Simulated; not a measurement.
# PaNa3F8, r2SCAN: a self-consistent calculation at fixed positions

Program: an electronic-structure code (development build), plane waves with its own PAW datasets. The cell is disordered. It was generated, and needn't be a real material.

## Input

Lengths are in Å, energies in eV and positions fractional. Keys for the starting density, mixing and convergence are left out.

```yaml
crystal:
  lattice:
    - [5.185316, -0.759677, 0.580138]
    - [0.006284, 6.006161, 0.261852]
    - [1.62009, -0.169263, 5.478]
  atoms:
    - { symbol: Pa, position: [0.862407, 0.72964, 0.320791] }
    - { symbol: Na, position: [0.929564, 0.202722, 0.007212] }
    - { symbol: Na, position: [0.253536, 0.890202, 0.617759] }
    - { symbol: Na, position: [0.752009, 0.219662, 0.574494] }
    - { symbol: F, position: [0.178133, 0.433383, 0.625201] }
    - { symbol: F, position: [0.78693, 0.778206, 0.90381] }
    - { symbol: F, position: [0.157437, 0.575136, 0.897837] }
    - { symbol: F, position: [0.198568, 0.120482, 0.237234] }
    - { symbol: F, position: [0.470794, 0.205781, 0.318347] }
    - { symbol: F, position: [0.427228, 0.473696, 0.31636] }
    - { symbol: F, position: [0.677043, 0.505588, 0.023255] }
    - { symbol: F, position: [0.89618, 0.56064, 0.724727] }
kpoints:
  mp_grid: { grid: [4, 3, 4], shift: [0.5, 0.5, 0.0] }
magnetization:
  spin_polarized: false
scf:
  occupations: { method: fermi_dirac }
  lower_state_search: "off"
hamiltonian:
  pseudopotentials: { kind: paw }
  xc: r2scan
basis:
  ecutwfc: 500
```

## Result

- Free energy: -24584.5604 eV per cell, -2048.7134 eV per atom (its zero depends on the PAW datasets)
- Energy extrapolated to zero smearing: -24584.4060 eV per cell
- Valence electrons: 96
- k-points at the start of the run: 24
- Spin: not polarised

Electrons near each atom are the smooth valence density's integral over a sphere (radii in Å: Pa 1.40, Na 1.40, F 0.96). The spheres may overlap, only waves up to 11 Å⁻¹ are summed, and the values aren't ionic charges.

| Atom | Electrons |
|---|---|
| Pa 1 | 9.53 |
| Na 2 | 8.37 |
| Na 3 | 8.35 |
| Na 4 | 8.29 |
| F 5 | 6.74 |
| F 6 | 6.78 |
| F 7 | 6.74 |
| F 8 | 6.70 |
| F 9 | 6.79 |
| F 10 | 6.69 |
| F 11 | 6.77 |
| F 12 | 6.83 |

Long-wave Fourier components of the smooth valence density, as its integral over the cell times exp(-iG·r), in electrons:

| h k l | d, Å | Re | Im |
|---|---|---|---|
| 0 1 0 | 5.939 | -14.5 | -3.60 |
| 0 0 1 | 5.252 | -2.05 | -0.21 |
| 1 0 0 | 4.800 | 12.2 | 4.15 |
| 1 0 1 | 4.546 | 6.70 | 24.5 |
| 0 1 1 | 4.084 | -15.8 | -2.47 |
| 1 -1 0 | 4.053 | 2.64 | -10.9 |
| 0 1 -1 | 3.800 | 4.80 | 11.3 |
| 1 -1 1 | 3.766 | 0.08 | -16.3 |
| 1 1 0 | 3.478 | -3.14 | 2.33 |
| 1 1 1 | 3.471 | -0.29 | -10.2 |
| 1 0 -1 | 3.003 | 10.4 | -3.77 |
| 0 2 0 | 2.969 | -3.19 | -10.0 |
| 1 -1 -1 | 2.843 | 16.1 | 26.0 |
| 1 0 2 | 2.818 | -0.90 | 8.05 |

This state isn't known to be the ground state.
